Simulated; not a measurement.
# Pt, PBE: a self-consistent calculation at fixed positions

Program: an electronic-structure code (development build), plane waves with its own PAW datasets. The system is an isolated atom, molecule or cluster in a periodic box.

## Input

Lengths are in Å, energies in eV and positions fractional. Keys for the starting density, mixing and convergence are left out.

```yaml
crystal:
  lattice:
    - [5.452495, 0.0, 0.0]
    - [0.0, 5.860743, 0.0]
    - [0.0, 0.0, 6.784068]
  atoms:
    - { symbol: Pt, position: [0.320731, 0.107271, 0.996076] }
kpoints:
  mp_grid: { grid: [1, 1, 1], shift: [0.0, 0.0, 0.0] }
magnetization:
  spin_polarized: false
scf:
  occupations: { method: fermi_dirac }
  lower_state_search: "off"
hamiltonian:
  pseudopotentials: { kind: paw }
  xc: pbe
basis:
  ecutwfc: 420
```

## Result

- Free energy: -12517.6756 eV per cell, -12517.6756 eV per atom (its zero depends on the PAW datasets)
- Energy extrapolated to zero smearing: -12517.4540 eV per cell
- Valence electrons: 18
- k-points at the start of the run: 1
- Spin: not polarised

Electrons near each atom are the smooth valence density's integral over a sphere (radii in Å: Pt 1.40). The spheres may overlap, only waves up to 11 Å⁻¹ are summed, and the values aren't ionic charges.

| Atom | Electrons |
|---|---|
| Pt 1 | 16.43 |

Long-wave Fourier components of the smooth valence density, as its integral over the cell times exp(-iG·r), in electrons:

| h k l | d, Å | Re | Im |
|---|---|---|---|
| 0 0 1 | 6.784 | 16.1 | 0.40 |
| 0 1 0 | 5.861 | 12.1 | -9.69 |
| 1 0 0 | 5.452 | -6.52 | -13.7 |
| 0 1 1 | 4.435 | 11.2 | -8.50 |
| 0 1 -1 | 4.435 | 10.8 | -9.04 |
| 1 0 1 | 4.250 | -5.60 | -12.6 |
| 1 0 -1 | 4.250 | -6.22 | -12.3 |
| 1 1 0 | 3.992 | -12.0 | -5.81 |
| 1 -1 0 | 3.992 | 3.03 | -12.9 |
| 1 1 1 | 3.441 | -10.8 | -5.57 |
| 1 1 -1 | 3.441 | -11.0 | -5.03 |
| 1 -1 1 | 3.441 | 3.05 | -11.7 |
| 1 -1 -1 | 3.441 | 2.47 | -11.9 |
| 0 0 2 | 3.392 | 12.1 | 0.59 |

This state isn't known to be the ground state.
